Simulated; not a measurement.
# Yb4Si4O14, a composed functional: a self-consistent calculation at fixed positions

Program: an electronic-structure code (development build), plane waves with its own PAW datasets. The cell is disordered. It was generated, and needn't be a real material.

## Input

Lengths are in Å, energies in eV and positions fractional. Keys for the starting density, mixing and convergence are left out.

```yaml
crystal:
  lattice:
    - [6.101854, -0.196248, -0.195115]
    - [-0.00937, 6.469112, -0.500704]
    - [0.296526, -0.27667, 7.403372]
  atoms:
    - { symbol: Yb, position: [0.906106, 0.338367, 0.865648] }
    - { symbol: Yb, position: [0.747035, 0.524163, 0.471837] }
    - { symbol: Yb, position: [0.670615, 0.064535, 0.199841] }
    - { symbol: Yb, position: [0.164741, 0.837547, 0.108667] }
    - { symbol: Si, position: [0.343378, 0.433301, 0.668528] }
    - { symbol: Si, position: [0.968792, 0.928129, 0.468114] }
    - { symbol: Si, position: [0.704671, 0.924395, 0.8088] }
    - { symbol: Si, position: [0.169643, 0.980557, 0.750091] }
    - { symbol: O, position: [0.328029, 0.267851, 0.112263] }
    - { symbol: O, position: [0.443618, 0.12315, 0.642557] }
    - { symbol: O, position: [0.597606, 0.659092, 0.171776] }
    - { symbol: O, position: [0.308459, 0.460897, 0.954602] }
    - { symbol: O, position: [0.39735, 0.688451, 0.354735] }
    - { symbol: O, position: [0.780203, 0.708281, 0.987446] }
    - { symbol: O, position: [0.059471, 0.216035, 0.323643] }
    - { symbol: O, position: [0.311616, 0.925291, 0.485296] }
    - { symbol: O, position: [0.485196, 0.240002, 0.875052] }
    - { symbol: O, position: [0.496268, 0.67587, 0.922446] }
    - { symbol: O, position: [0.060515, 0.669849, 0.733065] }
    - { symbol: O, position: [0.725589, 0.12219, 0.580766] }
    - { symbol: O, position: [0.168387, 0.465462, 0.428785] }
    - { symbol: O, position: [0.460786, 0.778596, 0.635316] }
kpoints:
  mp_grid: { grid: [3, 3, 3], shift: [0.0, 0.0, 0.5] }
magnetization:
  spin_polarized: false
scf:
  occupations: { method: fermi_dirac }
  lower_state_search: "off"
hamiltonian:
  pseudopotentials: { kind: paw }
  xc:
    exchange: { pbe: { weight: 1.0, kappa: 1.078, mu: 0.1832 } }
    correlation: pbesol
basis:
  ecutwfc: 420
```

## Result

- Free energy: -65488.8679 eV per cell, -2976.7667 eV per atom (its zero depends on the PAW datasets)
- Energy extrapolated to zero smearing: -65488.5424 eV per cell
- Valence electrons: 196
- k-points at the start of the run: 14
- Spin: not polarised

Electrons near each atom are the smooth valence density's integral over a sphere (radii in Å: Yb 1.40, Si 1.40, O 0.95). The spheres may overlap, only waves up to 11 Å⁻¹ are summed, and the values aren't ionic charges.

| Atom | Electrons |
|---|---|
| Yb 1 | 21.97 |
| Yb 2 | 21.94 |
| Yb 3 | 21.97 |
| Yb 4 | 21.93 |
| Si 5 | 3.14 |
| Si 6 | 3.35 |
| Si 7 | 3.18 |
| Si 8 | 3.39 |
| O 9 | 5.34 |
| O 10 | 5.52 |
| O 11 | 5.39 |
| O 12 | 5.43 |
| O 13 | 5.39 |
| O 14 | 5.53 |
| O 15 | 5.38 |
| O 16 | 5.50 |
| O 17 | 5.44 |
| O 18 | 5.42 |
| O 19 | 5.51 |
| O 20 | 5.55 |
| O 21 | 5.37 |
| O 22 | 5.48 |

Long-wave Fourier components of the smooth valence density, as its integral over the cell times exp(-iG·r), in electrons:

| h k l | d, Å | Re | Im |
|---|---|---|---|
| 0 0 1 | 7.366 | 10.9 | -9.48 |
| 0 1 0 | 6.443 | -3.87 | 2.94 |
| 1 0 0 | 6.105 | -4.10 | 14.6 |
| 0 1 -1 | 5.149 | -2.50 | 19.3 |
| 1 0 1 | 4.714 | 6.70 | -3.86 |
| 1 0 -1 | 4.687 | 9.22 | -19.4 |
| 0 1 1 | 4.597 | 23.9 | -22.2 |
| 1 -1 0 | 4.500 | -30.4 | -3.33 |
| 1 1 0 | 4.366 | 8.84 | -15.9 |
| 1 -1 1 | 3.992 | 0.70 | 1.38 |
| 1 1 -1 | 3.883 | -2.58 | 26.6 |
| 1 -1 -1 | 3.704 | -4.58 | 14.0 |
| 0 0 2 | 3.683 | 11.2 | -1.61 |
| 1 1 1 | 3.641 | 20.7 | 7.24 |

This state isn't known to be the ground state.
